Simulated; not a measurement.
# CeGa3, PBE +U: a self-consistent calculation at fixed positions

Program: an electronic-structure code (development build), plane waves with its own PAW datasets. The cell is a crystal's, with a point defect. It was generated, and needn't be a real material.

## Input

Lengths are in Å, energies in eV and positions fractional. Keys for the starting density, mixing and convergence are left out.

```yaml
crystal:
  lattice:
    - [0.001288, 4.400791, -0.001298]
    - [4.401539, 0.001288, -0.009932]
    - [2.213612, 2.202633, -5.409568]
  atoms:
    - { symbol: Ce, position: [0.145921, 0.134412, 0.780766], spin: 1.0 }
    - { symbol: Ga, position: [0.892074, 0.375621, 0.187582] }
    - { symbol: Ga, position: [0.308098, 0.840415, 0.250496] }
    - { symbol: Ga, position: [0.804582, 0.739499, 0.494683] }
kpoints:
  mp_grid: { grid: [5, 5, 4], shift: [0.5, 0.0, 0.5] }
magnetization:
  spin_polarized: true
scf:
  occupations: { method: fermi_dirac, width: 0.1107 }
hamiltonian:
  pseudopotentials: { kind: paw }
  xc: pbe
  hubbard:
    projectors: all-electron-ortho-atomic
    sites: [{ species: Ce, l: f, u_eff: 3.95 }]
basis:
  ecutwfc: 420
```

## Result

- Free energy: -17924.3294 eV per cell, -4481.0823 eV per atom (its zero depends on the PAW datasets)
- Energy extrapolated to zero smearing: -17924.2774 eV per cell
- Valence electrons: 51
- k-points at the start of the run: 50
- Spin: collinear
- Total spin moment of the cell: about 1.1 μB

Electrons near each atom are the smooth valence density's integral over a sphere (radii in Å: Ce 1.40, Ga 1.40). The spheres may overlap, only waves up to 11 Å⁻¹ are summed, and the values aren't ionic charges. The spin moments are the program's own, from other spheres that don't overlap.

| Atom | Electrons | Spin moment, μB |
|---|---|---|
| Ce 1 | 9.23 | 1.01 |
| Ga 2 | 11.85 | 0.00 |
| Ga 3 | 12.10 | 0.00 |
| Ga 4 | 12.17 | 0.00 |

Eigenvalues of the Hubbard occupation matrices (spin up; spin down):

- Ce 1 4f: 0.00 0.01 0.01 0.01 0.01 0.01 0.99; 0.00 0.00 0.00 0.01 0.01 0.01 0.01

Long-wave Fourier components of the smooth valence density, as its integral over the cell times exp(-iG·r), in electrons:

| h k l | d, Å | Re | Im |
|---|---|---|---|
| 0 0 1 | 5.404 | -5.36 | -13.9 |
| 0 1 1 | 4.083 | 6.04 | -8.66 |
| 1 0 1 | 4.077 | 2.29 | -8.24 |
| 1 0 0 | 4.075 | 12.1 | 1.25 |
| 0 1 0 | 4.070 | 1.97 | 6.86 |
| 1 1 1 | 3.113 | -2.90 | -12.1 |
| 1 -1 0 | 3.111 | -5.00 | -4.96 |
| 0 1 2 | 2.794 | -7.24 | 13.7 |
| 1 0 2 | 2.788 | 3.53 | 11.7 |
| 1 0 -1 | 2.787 | -0.18 | -5.76 |
| 0 1 -1 | 2.782 | -6.17 | -15.2 |
| 0 0 2 | 2.702 | -9.26 | -4.03 |
| 1 1 2 | 2.702 | -16.7 | 18.4 |
| 1 -1 -1 | 2.700 | -9.51 | -15.9 |

This state isn't known to be the ground state. An open f shell has many self-consistent states, and a run often ends in a higher one.
